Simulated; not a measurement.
# Pt5Sn5Hf5, RPBE: a self-consistent calculation at fixed positions

Program: an electronic-structure code (development build), plane waves with its own PAW datasets. The cell is a slab in vacuum. It was generated, and needn't be a real material.

## Input

Lengths are in Å, energies in eV and positions fractional. Keys for the starting density, mixing and convergence are left out.

```yaml
crystal:
  lattice:
    - [4.478856, 0.0, 0.0]
    - [2.241016, -3.87939, 0.0]
    - [0.0, 0.0, 28.590848]
  atoms:
    - { symbol: Pt, position: [0.714108, 0.753163, 0.094958] }
    - { symbol: Pt, position: [0.083116, 0.075776, 0.226084] }
    - { symbol: Pt, position: [0.472632, 0.400816, 0.355015] }
    - { symbol: Pt, position: [0.729531, 0.742207, 0.477705] }
    - { symbol: Pt, position: [0.129792, 0.065257, 0.610832] }
    - { symbol: Sn, position: [0.122897, 0.061879, 0.025322] }
    - { symbol: Sn, position: [0.384524, 0.381885, 0.159282] }
    - { symbol: Sn, position: [0.760929, 0.692982, 0.287955] }
    - { symbol: Sn, position: [0.023775, 0.127788, 0.415368] }
    - { symbol: Sn, position: [0.429889, 0.389668, 0.548203] }
    - { symbol: Hf, position: [0.432134, 0.397377, 0.06507] }
    - { symbol: Hf, position: [0.759259, 0.715929, 0.188403] }
    - { symbol: Hf, position: [0.093363, 0.086671, 0.316173] }
    - { symbol: Hf, position: [0.361541, 0.467377, 0.447204] }
    - { symbol: Hf, position: [0.708733, 0.783563, 0.580641] }
kpoints:
  mp_grid: { grid: [5, 5, 1], shift: [0.0, 0.0, 0.0] }
magnetization:
  spin_polarized: false
scf:
  occupations: { method: gaussian, width: 0.0269 }
  lower_state_search: "off"
hamiltonian:
  pseudopotentials: { kind: paw }
  xc: rpbe
basis:
  ecutwfc: 420
```

## Result

- Free energy: -171515.3587 eV per cell, -11434.3572 eV per atom (its zero depends on the PAW datasets)
- Energy extrapolated to zero smearing: -171515.3556 eV per cell
- Valence electrons: 290
- k-points at the start of the run: 13
- Spin: not polarised

Electrons near each atom are the smooth valence density's integral over a sphere (radii in Å: Pt 1.40, Sn 1.40, Hf 1.40). The spheres may overlap, only waves up to 11 Å⁻¹ are summed, and the values aren't ionic charges.

| Atom | Electrons |
|---|---|
| Pt 1 | 17.08 |
| Pt 2 | 17.06 |
| Pt 3 | 17.06 |
| Pt 4 | 17.02 |
| Pt 5 | 17.02 |
| Sn 6 | 12.33 |
| Sn 7 | 12.58 |
| Sn 8 | 12.57 |
| Sn 9 | 12.53 |
| Sn 10 | 12.50 |
| Hf 11 | 24.15 |
| Hf 12 | 24.23 |
| Hf 13 | 24.31 |
| Hf 14 | 24.25 |
| Hf 15 | 24.22 |

Long-wave Fourier components of the smooth valence density, as its integral over the cell times exp(-iG·r), in electrons:

| h k l | d, Å | Re | Im |
|---|---|---|---|
| 0 0 1 | 28.591 | -56.2 | -117 |
| 0 0 2 | 14.295 | 33.8 | -46.6 |
| 0 0 3 | 9.530 | -8.72 | -2.57 |
| 0 0 4 | 7.148 | -15.2 | -38.1 |
| 0 0 5 | 5.718 | 22.5 | -19.5 |
| 0 0 6 | 4.765 | -23.4 | 2.25 |
| 0 0 7 | 4.084 | 3.39 | -77.2 |
| 1 1 0 | 3.880 | -11.8 | -7.28 |
| 0 1 0 | 3.879 | -8.12 | 5.42 |
| 1 0 0 | 3.878 | -14.4 | 2.76 |
| 1 1 1 | 3.844 | -8.10 | 1.69 |
| 1 1 -1 | 3.844 | 4.51 | 6.54 |
| 0 1 1 | 3.844 | -6.60 | 5.58 |
| 0 1 -1 | 3.844 | 4.11 | -14.1 |

This state isn't known to be the ground state.
